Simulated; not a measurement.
# Cs2Sm2Mn2S6, PBE: a self-consistent calculation at fixed positions

Program: an electronic-structure code (development build), plane waves with its own PAW datasets. The cell is a known structure type with other elements put in, then strained and with its atoms displaced. It was generated, and needn't be a real material.

## Input

Lengths are in Å, energies in eV and positions fractional. Keys for the starting density, mixing and convergence are left out.

```yaml
crystal:
  lattice:
    - [4.003829, -0.009044, -0.002811]
    - [2.018588, -7.371384, -0.010203]
    - [0.007402, -0.012566, -10.519543]
  atoms:
    - { symbol: Cs, position: [0.729113, 0.512503, 0.750873] }
    - { symbol: Cs, position: [0.253343, 0.489719, 0.248811] }
    - { symbol: Sm, position: [0.989976, 0.00624, 0.000147] }
    - { symbol: Sm, position: [0.047788, 0.004592, 0.502821] }
    - { symbol: Mn, position: [0.466381, 0.080847, 0.757829] }
    - { symbol: Mn, position: [0.528258, 0.929335, 0.244928] }
    - { symbol: S, position: [0.383521, 0.253123, 0.934099] }
    - { symbol: S, position: [0.629037, 0.761242, 0.440441] }
    - { symbol: S, position: [0.600801, 0.758288, 0.050899] }
    - { symbol: S, position: [0.374044, 0.252157, 0.563988] }
    - { symbol: S, position: [0.044467, 0.90743, 0.743769] }
    - { symbol: S, position: [0.976968, 0.103728, 0.249491] }
kpoints:
  mp_grid: { grid: [5, 3, 2], shift: [0.0, 0.5, 0.0] }
magnetization:
  spin_polarized: false
scf:
  occupations: { method: fermi_dirac }
  lower_state_search: "off"
hamiltonian:
  pseudopotentials: { kind: paw }
  xc: pbe
basis:
  ecutwfc: 420
```

## Result

- Free energy: -41045.6804 eV per cell, -3420.4734 eV per atom (its zero depends on the PAW datasets)
- Energy extrapolated to zero smearing: -41044.8610 eV per cell
- Valence electrons: 116
- k-points at the start of the run: 16
- Spin: not polarised

Electrons near each atom are the smooth valence density's integral over a sphere (radii in Å: Cs 1.40, Sm 1.40, Mn 1.40, S 1.32). The spheres may overlap, only waves up to 11 Å⁻¹ are summed, and the values aren't ionic charges.

| Atom | Electrons |
|---|---|
| Cs 1 | 6.71 |
| Cs 2 | 6.71 |
| Sm 3 | 13.76 |
| Sm 4 | 13.78 |
| Mn 5 | 14.56 |
| Mn 6 | 14.46 |
| S 7 | 5.39 |
| S 8 | 5.33 |
| S 9 | 5.33 |
| S 10 | 5.33 |
| S 11 | 5.43 |
| S 12 | 5.43 |

Long-wave Fourier components of the smooth valence density, as its integral over the cell times exp(-iG·r), in electrons:

| h k l | d, Å | Re | Im |
|---|---|---|---|
| 0 0 1 | 10.520 | 1.15 | 0.89 |
| 0 1 0 | 7.367 | 47.5 | -1.96 |
| 0 1 1 | 6.041 | 13.7 | -0.52 |
| 0 1 -1 | 6.027 | -12.4 | 0.01 |
| 0 0 2 | 5.260 | -8.51 | 0.02 |
| 0 1 2 | 4.285 | 5.51 | 0.47 |
| 0 1 -2 | 4.276 | 3.95 | 1.05 |
| 1 1 0 | 3.868 | -5.51 | -3.37 |
| 1 0 0 | 3.859 | -6.90 | -3.67 |
| 0 2 0 | 3.683 | 30.5 | -1.46 |
| 1 1 1 | 3.633 | -4.33 | 3.96 |
| 1 1 -1 | 3.628 | 4.55 | 2.48 |
| 1 0 1 | 3.624 | -0.03 | 2.87 |
| 1 0 -1 | 3.622 | -2.27 | 3.94 |

This state isn't known to be the ground state.
